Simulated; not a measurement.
# Cu2FeSnS4, r2SCAN +U: a self-consistent calculation at fixed positions

Program: an electronic-structure code (development build), plane waves with its own PAW datasets. The cell is strained, with displaced atoms. It was generated, and needn't be a real material.

## Input

Lengths are in Å, energies in eV and positions fractional. Keys for the starting density, mixing and convergence are left out.

```yaml
crystal:
  lattice:
    - [0.015999, 5.403645, -0.006734]
    - [5.404571, 0.015999, -0.009778]
    - [2.719907, 2.716449, -5.343035]
  atoms:
    - { symbol: Cu, position: [0.760216, 0.25003, 0.503389] }
    - { symbol: Cu, position: [0.265562, 0.738624, 0.49815] }
    - { symbol: Fe, position: [0.00926, 0.017842, 0.008183] }
    - { symbol: Sn, position: [0.508327, 0.490747, 0.007508] }
    - { symbol: S, position: [0.641356, 0.622909, 0.260505] }
    - { symbol: S, position: [0.379107, 0.882448, 0.739831] }
    - { symbol: S, position: [0.112382, 0.131673, 0.257443] }
    - { symbol: S, position: [0.88003, 0.372842, 0.742946] }
kpoints:
  mp_grid: { grid: [4, 4, 4], shift: [0.5, 0.5, 0.5] }
magnetization:
  spin_polarized: true
scf:
  occupations: { method: fermi_dirac }
hamiltonian:
  pseudopotentials: { kind: paw }
  xc: r2scan
  hubbard:
    projectors: all-electron-ortho-atomic
    sites: [{ species: Cu, l: d, u_eff: 2.32 }]
basis:
  ecutwfc: 500
```

## Result

- Free energy: -27413.3682 eV per cell, -3426.6710 eV per atom (its zero depends on the PAW datasets)
- Energy extrapolated to zero smearing: -27413.3629 eV per cell
- Valence electrons: 92
- k-points at the start of the run: 32
- Spin: collinear
- Total spin moment of the cell: about 4.0 μB

Electrons near each atom are the smooth valence density's integral over a sphere (radii in Å: Cu 1.40, Fe 1.40, Sn 1.40, S 1.32). The spheres may overlap, only waves up to 11 Å⁻¹ are summed, and the values aren't ionic charges. The spin moments are the program's own, from other spheres that don't overlap.

| Atom | Electrons | Spin moment, μB |
|---|---|---|
| Cu 1 | 18.90 | 0.06 |
| Cu 2 | 18.70 | 0.05 |
| Fe 3 | 15.48 | 3.21 |
| Sn 4 | 12.48 | 0.00 |
| S 5 | 5.52 | 0.06 |
| S 6 | 5.47 | 0.06 |
| S 7 | 5.60 | 0.06 |
| S 8 | 5.57 | 0.06 |

Long-wave Fourier components of the smooth valence density, as the integral over the cell of the density times exp(-iG·r), in electrons:

| h k l | d, Å | Re | Im |
|---|---|---|---|
| 0 0 1 | 5.335 | -10.3 | -1.07 |
| 0 1 1 | 4.828 | 4.48 | -2.04 |
| 1 0 1 | 4.825 | 3.52 | -1.02 |
| 1 0 0 | 4.816 | 2.88 | 0.34 |
| 0 1 0 | 4.814 | 1.61 | -2.53 |
| 1 1 1 | 3.833 | -9.95 | -0.93 |
| 1 -1 0 | 3.810 | -9.59 | 3.46 |
| 1 1 2 | 3.119 | 49.5 | 5.73 |
| 1 1 0 | 3.106 | 48.9 | -14.4 |
| 1 -1 -1 | 3.102 | 49.2 | 8.52 |
| 1 -1 1 | 3.099 | 49.1 | -16.0 |
| 0 1 2 | 2.976 | 1.00 | -2.11 |
| 1 0 2 | 2.974 | 3.10 | -0.96 |
| 1 0 -1 | 2.967 | 4.00 | 0.21 |

This state isn't known to be the ground state.
